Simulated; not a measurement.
# I2Na2O5F4, a composed functional: a self-consistent calculation at fixed positions

Program: an electronic-structure code (development build), plane waves with its own PAW datasets. The cell is a crystal's, with a point defect. It was generated, and needn't be a real material.

## Input

Lengths are in Å, energies in eV and positions fractional. Keys for the starting density, mixing and convergence are left out.

```yaml
crystal:
  lattice:
    - [3.494371, 3.699427, 0.043287]
    - [3.513866, -3.717998, 0.053259]
    - [-0.102421, 0.010077, -7.395406]
  atoms:
    - { symbol: I, position: [0.524267, 0.454587, 0.757756] }
    - { symbol: I, position: [0.470105, 0.531903, 0.246888] }
    - { symbol: Na, position: [0.018949, 0.994237, 0.998353] }
    - { symbol: Na, position: [0.001177, 0.99285, 0.482532] }
    - { symbol: O, position: [0.668295, 0.301045, 0.928168] }
    - { symbol: O, position: [0.325037, 0.709167, 0.44984] }
    - { symbol: O, position: [0.292213, 0.687769, 0.052836] }
    - { symbol: O, position: [0.690657, 0.286043, 0.57421] }
    - { symbol: F, position: [0.253833, 0.164882, 0.752735] }
    - { symbol: F, position: [0.769669, 0.828025, 0.258588] }
    - { symbol: F, position: [0.19661, 0.234197, 0.275549] }
    - { symbol: F, position: [0.820595, 0.761649, 0.755778] }
    - { symbol: O, position: [0.014174, 0.505238, 0.304389] }
kpoints:
  mp_grid: { grid: [4, 4, 3], shift: [0.0, 0.5, 0.0] }
magnetization:
  spin_polarized: false
scf:
  occupations: { method: fermi_dirac }
  lower_state_search: "off"
hamiltonian:
  pseudopotentials: { kind: paw }
  xc: { exchange: { rpbe: 0.27, rpw86: 0.73 }, correlation: pbe }
basis:
  ecutwfc: 420
```

## Result

- Free energy: -24198.1081 eV per cell, -1861.3929 eV per atom (its zero depends on the PAW datasets)
- Energy extrapolated to zero smearing: -24198.0161 eV per cell
- Valence electrons: 110
- k-points at the start of the run: 24
- Spin: not polarised

Electrons near each atom are the smooth valence density's integral over a sphere (radii in Å: I 1.40, Na 1.40, O 0.95, F 0.96). The spheres may overlap, only waves up to 11 Å⁻¹ are summed, and the values aren't ionic charges.

| Atom | Electrons |
|---|---|
| I 1 | 16.12 |
| I 2 | 15.35 |
| Na 3 | 8.34 |
| Na 4 | 8.44 |
| O 5 | 5.88 |
| O 6 | 5.60 |
| O 7 | 5.64 |
| O 8 | 5.69 |
| F 9 | 6.74 |
| F 10 | 6.68 |
| F 11 | 6.71 |
| F 12 | 6.69 |
| O 13 | 5.36 |

Long-wave Fourier components of the smooth valence density, as its integral over the cell times exp(-iG·r), in electrons:

| h k l | d, Å | Re | Im |
|---|---|---|---|
| 0 0 1 | 7.393 | -1.96 | -4.51 |
| 0 1 0 | 5.107 | -14.8 | -0.22 |
| 1 0 0 | 5.080 | -8.53 | -2.32 |
| 0 1 -1 | 4.245 | -12.6 | -3.80 |
| 1 0 -1 | 4.223 | 8.40 | 6.05 |
| 0 1 1 | 4.159 | 11.9 | 4.76 |
| 1 0 1 | 4.152 | -13.2 | -7.21 |
| 1 -1 0 | 3.709 | 36.8 | -3.76 |
| 0 0 2 | 3.697 | -21.6 | 8.29 |
| 1 1 0 | 3.503 | 30.3 | 3.76 |
| 1 -1 1 | 3.318 | 23.3 | -0.25 |
| 1 -1 -1 | 3.312 | -19.8 | -4.54 |
| 1 1 -1 | 3.200 | 4.00 | -3.24 |
| 1 1 1 | 3.132 | 2.18 | 5.26 |

This state isn't known to be the ground state.
